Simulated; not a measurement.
# Pd2Si2Th, PBE with spin-orbit coupling: a self-consistent calculation at fixed positions

Program: an electronic-structure code (development build), plane waves with its own PAW datasets. The cell matches entry 1539346 of the Crystallography Open Database, at 0.977 times its volume per atom.

## Input

Lengths are in Å, energies in eV and positions fractional. Keys for the starting density, mixing and convergence are left out.

```yaml
crystal:
  lattice:
    - [0.0, 4.155107, 0.0]
    - [4.155107, 0.0, 0.0]
    - [2.077554, 2.077554, -4.922219]
  atoms:
    - { symbol: Pd, position: [0.75, 0.25, 0.5] }
    - { symbol: Pd, position: [0.25, 0.75, 0.5] }
    - { symbol: Si, position: [0.375, 0.375, 0.25] }
    - { symbol: Si, position: [0.625, 0.625, 0.75] }
    - { symbol: Th, position: [0.0, 0.0, 0.0] }
kpoints:
  mp_grid: { grid: [5, 5, 4], shift: [0.5, 0.5, 0.5] }
magnetization:
  noncollinear: true
  spin_orbit: true
scf:
  occupations: { method: fermi_dirac }
hamiltonian:
  pseudopotentials: { kind: paw_fr }
  xc: pbe
basis:
  ecutwfc: 420
```

## Result

- Free energy: -28532.9082 eV per cell, -5706.5816 eV per atom (its zero depends on the PAW datasets)
- Energy extrapolated to zero smearing: -28532.8730 eV per cell
- Valence electrons: 56
- k-points at the start of the run: 30
- Spin: spinor wavefunctions, with every site's spin moment under 0.01 μB

Electrons near each atom are the smooth valence density's integral over a sphere (radii in Å: Pd 1.40, Si 1.40, Th 1.40). The spheres may overlap, only waves up to 11 Å⁻¹ are summed, and the values aren't ionic charges.

| Atom | Electrons |
|---|---|
| Pd 1 | 17.70 |
| Pd 2 | 17.70 |
| Si 3 | 3.83 |
| Si 4 | 3.83 |
| Th 5 | 8.52 |

Long-wave Fourier components of the smooth valence density, as its integral over the cell times exp(-iG·r), in electrons:

| h k l | d, Å | Re | Im |
|---|---|---|---|
| 0 0 1 | 4.922 | -22.7 | 0.00 |
| 0 1 1 | 3.828 | 3.10 | 0.00 |
| 1 0 1 | 3.828 | 3.10 | 0.00 |
| 0 1 0 | 3.828 | 3.10 | 0.00 |
| 1 0 0 | 3.828 | 3.10 | 0.00 |
| 1 1 1 | 2.938 | -17.3 | 0.00 |
| 1 -1 0 | 2.938 | -17.3 | 0.00 |
| 0 1 2 | 2.575 | 3.49 | 0.00 |
| 1 0 2 | 2.575 | 3.49 | 0.00 |
| 0 1 -1 | 2.575 | 3.48 | 0.00 |
| 1 0 -1 | 2.575 | 3.48 | 0.00 |
| 1 1 0 | 2.523 | 22.3 | 0.00 |
| 1 1 2 | 2.523 | 22.3 | 0.00 |
| 1 -1 1 | 2.523 | 22.3 | 0.00 |

This state isn't known to be the ground state.
